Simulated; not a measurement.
# Ag5I2Al, revPBE0: a self-consistent calculation at fixed positions

Program: an electronic-structure code (development build), plane waves with its own PAW datasets. The cell is a known structure type with other elements put in, at an estimated volume. It was generated, and needn't be a real material.

## Input

Lengths are in Å, energies in eV and positions fractional. Keys for the starting density, mixing and convergence are left out.

```yaml
crystal:
  lattice:
    - [0.0, 4.230652, 0.0]
    - [4.230652, 0.0, 0.0]
    - [2.115326, 2.115326, -10.210678]
  atoms:
    - { symbol: Ag, position: [0.0, 0.0, 0.0] }
    - { symbol: I, position: [0.18277, 0.18277, 0.63446] }
    - { symbol: I, position: [0.81723, 0.81723, 0.36554] }
    - { symbol: Ag, position: [0.58894, 0.08894, 0.82212] }
    - { symbol: Ag, position: [0.08894, 0.58894, 0.82212] }
    - { symbol: Ag, position: [0.41106, 0.91106, 0.17788] }
    - { symbol: Ag, position: [0.91106, 0.41106, 0.17788] }
    - { symbol: Al, position: [0.5, 0.5, 0.0] }
kpoints:
  mp_grid: { grid: [3, 3, 1], shift: [0, 0, 0] }
magnetization:
  spin_polarized: false
scf:
  occupations: { method: fermi_dirac }
hamiltonian:
  pseudopotentials: { kind: paw }
  xc: revpbe0
basis:
  ecutwfc: 420
```

## Result

The hybrid ran on the mesh above. Its free energy and density were then corrected to a 4×4×2 mesh, by adding the change that a revPBE run showed between the two meshes.

- Free energy: -53570.5428 eV per cell, -6696.3179 eV per atom (its zero depends on the PAW datasets)
- Valence electrons: 132
- k-points at the start of the run: 4
- Spin: not polarised

Electrons near each atom are the smooth valence density's integral over a sphere (radii in Å: Ag 1.40, I 1.40, Al 1.40). The spheres may overlap, only waves up to 11 Å⁻¹ are summed, and the values aren't ionic charges.

| Atom | Electrons |
|---|---|
| Ag 1 | 18.21 |
| I 2 | 15.13 |
| I 3 | 15.13 |
| Ag 4 | 18.15 |
| Ag 5 | 18.15 |
| Ag 6 | 18.15 |
| Ag 7 | 18.15 |
| Al 8 | 1.99 |

Long-wave Fourier components of the smooth valence density, as its integral over the cell times exp(-iG·r), in electrons:

| h k l | d, Å | Re | Im |
|---|---|---|---|
| 0 0 1 | 10.211 | 31.4 | 0.00 |
| 0 0 2 | 5.105 | -25.4 | 0.00 |
| 0 1 0 | 4.143 | 24.2 | 0.00 |
| 0 1 1 | 4.143 | 24.3 | 0.00 |
| 1 0 0 | 4.143 | 24.2 | 0.00 |
| 1 0 1 | 4.143 | 24.3 | 0.00 |
| 0 1 2 | 3.593 | -8.83 | 0.00 |
| 0 1 -1 | 3.593 | -8.86 | 0.00 |
| 1 0 2 | 3.593 | -8.83 | 0.00 |
| 1 0 -1 | 3.593 | -8.86 | 0.00 |
| 0 0 3 | 3.404 | -20.9 | 0.00 |
| 1 1 1 | 2.991 | -17.2 | 0.00 |
| 1 -1 0 | 2.991 | -17.2 | 0.00 |
| 0 1 3 | 2.938 | 29.1 | 0.00 |

This state isn't known to be the ground state.
